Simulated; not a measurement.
# Nb3Mn3Ge3, a composed functional: a self-consistent calculation at fixed positions

Program: an electronic-structure code (development build), plane waves with its own PAW datasets. The cell is disordered. It was generated, and needn't be a real material.

## Input

Lengths are in Å, energies in eV and positions fractional. Keys for the starting density, mixing and convergence are left out.

```yaml
crystal:
  lattice:
    - [5.059792, -0.915441, 0.198935]
    - [0.459099, 5.421613, 0.962329]
    - [-1.047388, 0.465383, 5.541735]
  atoms:
    - { symbol: Nb, position: [0.514097, 0.601849, 0.301237] }
    - { symbol: Nb, position: [0.995139, 0.673339, 0.209799] }
    - { symbol: Nb, position: [0.185173, 0.315178, 0.63883] }
    - { symbol: Mn, position: [0.4129, 0.207874, 0.115191] }
    - { symbol: Mn, position: [0.836431, 0.956921, 0.490211] }
    - { symbol: Mn, position: [0.336093, 0.910784, 0.510233] }
    - { symbol: Ge, position: [0.290416, 0.880322, 0.910755] }
    - { symbol: Ge, position: [0.686111, 0.273507, 0.663387] }
    - { symbol: Ge, position: [0.858764, 0.128408, 0.058633] }
kpoints:
  mp_grid: { grid: [4, 4, 4], shift: [0.5, 0.5, 0.5] }
magnetization:
  spin_polarized: false
scf:
  occupations: { method: cold, width: 0.169 }
  lower_state_search: "off"
hamiltonian:
  pseudopotentials: { kind: paw }
  xc: { exchange: r2scan, correlation: pbe }
basis:
  ecutwfc: 500
```

## Result

- Free energy: -38297.9056 eV per cell, -4255.3228 eV per atom (its zero depends on the PAW datasets)
- Energy extrapolated to zero smearing: -38297.9092 eV per cell
- Valence electrons: 126
- k-points at the start of the run: 32
- Spin: not polarised

Electrons near each atom are the smooth valence density's integral over a sphere (radii in Å: Nb 1.40, Mn 1.40, Ge 1.40). The spheres may overlap, only waves up to 11 Å⁻¹ are summed, and the values aren't ionic charges.

| Atom | Electrons |
|---|---|
| Nb 1 | 11.68 |
| Nb 2 | 11.61 |
| Nb 3 | 11.47 |
| Mn 4 | 14.63 |
| Mn 5 | 14.62 |
| Mn 6 | 14.78 |
| Ge 7 | 13.52 |
| Ge 8 | 13.51 |
| Ge 9 | 13.29 |

Long-wave Fourier components of the smooth valence density, as its integral over the cell times exp(-iG·r), in electrons:

| h k l | d, Å | Re | Im |
|---|---|---|---|
| 0 0 1 | 5.443 | -8.55 | -8.18 |
| 0 1 0 | 5.363 | 25.8 | -8.81 |
| 1 0 0 | 5.074 | -7.29 | -6.20 |
| 0 1 1 | 4.342 | 13.2 | -2.04 |
| 1 0 -1 | 4.008 | -2.96 | -6.79 |
| 1 -1 0 | 3.783 | -9.11 | -6.27 |
| 1 1 0 | 3.596 | 15.1 | 3.37 |
| 1 -1 -1 | 3.585 | -4.07 | 4.22 |
| 1 0 1 | 3.472 | 4.87 | -5.50 |
| 0 1 -1 | 3.450 | -12.7 | -13.1 |
| 1 1 1 | 3.072 | 11.9 | 6.03 |
| 1 1 -1 | 2.933 | -8.95 | -4.16 |
| 1 -1 1 | 2.779 | -6.13 | -20.3 |
| 0 0 2 | 2.721 | 15.8 | -20.8 |

This state isn't known to be the ground state.
